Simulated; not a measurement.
# Ta6Au2, PBEsol: a self-consistent calculation at fixed positions

Program: an electronic-structure code (development build), plane waves with its own PAW datasets. The cell is disordered. It was generated, and needn't be a real material.

## Input

Lengths are in Å, energies in eV and positions fractional. Keys for the starting density, mixing and convergence are left out.

```yaml
crystal:
  lattice:
    - [5.176124, 0.346597, 0.251533]
    - [0.372093, 5.117673, -0.751383]
    - [-1.097162, 0.196597, 5.451348]
  atoms:
    - { symbol: Ta, position: [0.165364, 0.991202, 0.643195] }
    - { symbol: Ta, position: [0.778648, 0.733815, 0.375566] }
    - { symbol: Ta, position: [0.289741, 0.234607, 0.148262] }
    - { symbol: Ta, position: [0.065911, 0.516971, 0.767981] }
    - { symbol: Ta, position: [0.76072, 0.304998, 0.031336] }
    - { symbol: Ta, position: [0.624289, 0.809612, 0.901605] }
    - { symbol: Au, position: [0.182678, 0.777702, 0.179022] }
    - { symbol: Au, position: [0.442624, 0.515573, 0.533229] }
kpoints:
  mp_grid: { grid: [4, 4, 4], shift: [0.0, 0.5, 0.5] }
magnetization:
  spin_polarized: false
scf:
  occupations: { method: fermi_dirac }
  lower_state_search: "off"
hamiltonian:
  pseudopotentials: { kind: paw }
  xc: pbesol
basis:
  ecutwfc: 420
```

## Result

- Free energy: -84846.0492 eV per cell, -10605.7562 eV per atom (its zero depends on the PAW datasets)
- Energy extrapolated to zero smearing: -84845.9216 eV per cell
- Valence electrons: 116
- k-points at the start of the run: 32
- Spin: not polarised

Electrons near each atom are the smooth valence density's integral over a sphere (radii in Å: Ta 1.40, Au 1.40). The spheres may overlap, only waves up to 11 Å⁻¹ are summed, and the values aren't ionic charges.

| Atom | Electrons |
|---|---|
| Ta 1 | 11.40 |
| Ta 2 | 11.51 |
| Ta 3 | 11.53 |
| Ta 4 | 11.72 |
| Ta 5 | 11.42 |
| Ta 6 | 11.59 |
| Au 7 | 18.40 |
| Au 8 | 18.43 |

Long-wave Fourier components of the smooth valence density, as its integral over the cell times exp(-iG·r), in electrons:

| h k l | d, Å | Re | Im |
|---|---|---|---|
| 0 0 1 | 5.474 | 3.37 | -4.41 |
| 0 1 0 | 5.114 | -12.8 | 18.7 |
| 1 0 0 | 5.104 | -1.14 | -15.4 |
| 1 0 -1 | 4.008 | 10.8 | 5.71 |
| 0 1 -1 | 3.947 | 5.45 | -3.55 |
| 1 1 0 | 3.839 | 7.58 | -0.59 |
| 0 1 1 | 3.557 | 12.8 | -11.6 |
| 1 0 1 | 3.507 | 2.81 | 5.26 |
| 1 1 -1 | 3.445 | -14.2 | 3.20 |
| 1 -1 0 | 3.422 | 7.19 | -5.88 |
| 1 -1 -1 | 2.927 | -10.2 | -1.25 |
| 1 1 1 | 2.909 | -2.35 | -7.98 |
| 1 -1 1 | 2.876 | -31.7 | -0.48 |
| 0 0 2 | 2.737 | 1.74 | -13.6 |

This state isn't known to be the ground state.
